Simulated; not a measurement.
# Ge4Yb2Fe7Co, r2SCAN: a self-consistent calculation at fixed positions

Program: an electronic-structure code (development build), plane waves with its own PAW datasets. The cell is a crystal's, with a point defect. It was generated, and needn't be a real material.

## Input

Lengths are in Å, energies in eV and positions fractional. Keys for the starting density, mixing and convergence are left out.

```yaml
crystal:
  lattice:
    - [7.286701, 0.006119, 0.003999]
    - [0.006119, 7.325123, 0.02975]
    - [0.002144, 0.015955, 3.931324]
  atoms:
    - { symbol: Ge, position: [0.225849, 0.78379, 0.978459] }
    - { symbol: Ge, position: [0.717241, 0.721206, 0.488532] }
    - { symbol: Ge, position: [0.757217, 0.21432, 0.987161] }
    - { symbol: Ge, position: [0.325074, 0.268755, 0.463416] }
    - { symbol: Yb, position: [0.007235, 0.000217, 0.515158] }
    - { symbol: Yb, position: [0.494056, 0.50929, 0.032418] }
    - { symbol: Fe, position: [0.116931, 0.341744, 0.040949] }
    - { symbol: Fe, position: [0.145123, 0.554755, 0.480294] }
    - { symbol: Co, position: [0.923149, 0.651686, 0.923244] }
    - { symbol: Fe, position: [0.874936, 0.426577, 0.465335] }
    - { symbol: Fe, position: [0.563819, 0.127645, 0.551527] }
    - { symbol: Fe, position: [0.642634, 0.91568, 0.027138] }
    - { symbol: Fe, position: [0.380135, 0.850216, 0.46686] }
    - { symbol: Fe, position: [0.358059, 0.049247, 0.998804] }
kpoints:
  mp_grid: { grid: [3, 3, 5], shift: [0.0, 0.5, 0.5] }
magnetization:
  spin_polarized: false
scf:
  occupations: { method: fermi_dirac, width: 0.0923 }
  lower_state_search: standard
hamiltonian:
  pseudopotentials: { kind: paw }
  xc: r2scan
basis:
  ecutwfc: 500
```

## Result

- Free energy: -81351.2027 eV per cell, -5810.8002 eV per atom (its zero depends on the PAW datasets)
- Energy extrapolated to zero smearing: -81350.8575 eV per cell
- Valence electrons: 233
- k-points at the start of the run: 23
- Spin: not polarised

Electrons near each atom are the smooth valence density's integral over a sphere (radii in Å: Ge 1.40, Yb 1.40, Fe 1.40, Co 1.39). The spheres may overlap, only waves up to 11 Å⁻¹ are summed, and the values aren't ionic charges.

| Atom | Electrons |
|---|---|
| Ge 1 | 13.62 |
| Ge 2 | 13.30 |
| Ge 3 | 13.22 |
| Ge 4 | 13.70 |
| Yb 5 | 22.04 |
| Yb 6 | 22.11 |
| Fe 7 | 15.75 |
| Fe 8 | 15.96 |
| Co 9 | 16.75 |
| Fe 10 | 15.83 |
| Fe 11 | 16.29 |
| Fe 12 | 15.96 |
| Fe 13 | 16.09 |
| Fe 14 | 16.25 |

Long-wave Fourier components of the smooth valence density, as its integral over the cell times exp(-iG·r), in electrons:

| h k l | d, Å | Re | Im |
|---|---|---|---|
| 0 1 0 | 7.325 | 3.29 | 4.43 |
| 1 0 0 | 7.287 | -4.44 | -8.78 |
| 1 1 0 | 5.170 | -20.6 | 1.97 |
| 1 -1 0 | 5.162 | -17.6 | -4.04 |
| 0 0 1 | 3.931 | 0.13 | -4.84 |
| 0 2 0 | 3.663 | 16.4 | 0.05 |
| 2 0 0 | 3.643 | 9.34 | 4.60 |
| 0 1 1 | 3.476 | -15.9 | 10.5 |
| 1 0 1 | 3.461 | -25.3 | 8.16 |
| 1 0 -1 | 3.458 | -11.7 | -5.19 |
| 0 1 -1 | 3.452 | -7.04 | -4.74 |
| 1 2 0 | 3.275 | 14.7 | -1.68 |
| 1 -2 0 | 3.270 | -12.0 | -5.41 |
| 2 1 0 | 3.264 | -2.64 | -4.75 |

This state isn't known to be the ground state.
